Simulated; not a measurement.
# Pb2IrTeO6, PBE: a self-consistent calculation at fixed positions

Program: an electronic-structure code (development build), plane waves with its own PAW datasets. The cell is a known structure type with other elements put in, then strained and with its atoms displaced. It was generated, and needn't be a real material.

## Input

Lengths are in Å, energies in eV and positions fractional. Keys for the starting density, mixing and convergence are left out.

```yaml
crystal:
  lattice:
    - [-2.922481, 2.903651, 4.138524]
    - [2.937315, -2.900173, 4.146557]
    - [2.930993, 2.908685, -4.136065]
  atoms:
    - { symbol: Pb, position: [0.222406, 0.794861, 0.497735] }
    - { symbol: Pb, position: [0.775567, 0.253238, 0.539572] }
    - { symbol: Ir, position: [0.960097, 0.988675, 0.983177] }
    - { symbol: Te, position: [0.453548, 0.446376, 0.965957] }
    - { symbol: O, position: [0.264253, 0.255835, 0.481884] }
    - { symbol: O, position: [0.231783, 0.707463, 0.9688] }
    - { symbol: O, position: [0.790979, 0.783447, 0.487875] }
    - { symbol: O, position: [0.759684, 0.229554, 0.980516] }
    - { symbol: O, position: [0.239196, 0.251203, 0.986884] }
    - { symbol: O, position: [0.768684, 0.674147, 0.97962] }
kpoints:
  mp_grid: { grid: [4, 4, 4], shift: [0.0, 0.0, 0.5] }
magnetization:
  spin_polarized: false
scf:
  occupations: { method: fermi_dirac }
  lower_state_search: "off"
hamiltonian:
  pseudopotentials: { kind: paw }
  xc: pbe
basis:
  ecutwfc: 420
```

## Result

- Free energy: -46123.8430 eV per cell, -4612.3843 eV per atom (its zero depends on the PAW datasets)
- Energy extrapolated to zero smearing: -46123.7678 eV per cell
- Valence electrons: 97
- k-points at the start of the run: 32
- Spin: not polarised

Electrons near each atom are the smooth valence density's integral over a sphere (radii in Å: Pb 1.40, Ir 1.40, Te 1.40, O 0.95). The spheres may overlap, only waves up to 11 Å⁻¹ are summed, and the values aren't ionic charges.

| Atom | Electrons |
|---|---|
| Pb 1 | 11.78 |
| Pb 2 | 11.78 |
| Ir 3 | 16.16 |
| Te 4 | 14.76 |
| O 5 | 5.64 |
| O 6 | 5.64 |
| O 7 | 5.59 |
| O 8 | 5.75 |
| O 9 | 5.80 |
| O 10 | 5.58 |

Long-wave Fourier components of the smooth valence density, as its integral over the cell times exp(-iG·r), in electrons:

| h k l | d, Å | Re | Im |
|---|---|---|---|
| 0 1 0 | 4.797 | 2.08 | -4.28 |
| 1 0 -1 | 4.781 | 1.31 | 0.86 |
| 1 0 0 | 4.760 | 7.42 | -0.30 |
| 0 1 -1 | 4.756 | -7.62 | -1.85 |
| 1 1 -1 | 4.143 | 13.0 | 3.50 |
| 0 0 1 | 4.136 | 14.8 | 7.72 |
| 1 -1 0 | 4.124 | 15.1 | -2.44 |
| 1 -1 -1 | 2.934 | 22.8 | 3.44 |
| 1 1 0 | 2.931 | 22.4 | 8.94 |
| 0 2 -1 | 2.925 | 23.1 | -5.87 |
| 1 1 -2 | 2.922 | 24.7 | 7.39 |
| 2 0 -1 | 2.920 | 21.9 | 7.24 |
| 1 -1 1 | 2.906 | 21.8 | 3.12 |
| 0 1 1 | 2.503 | -2.26 | -3.66 |

This state isn't known to be the ground state.
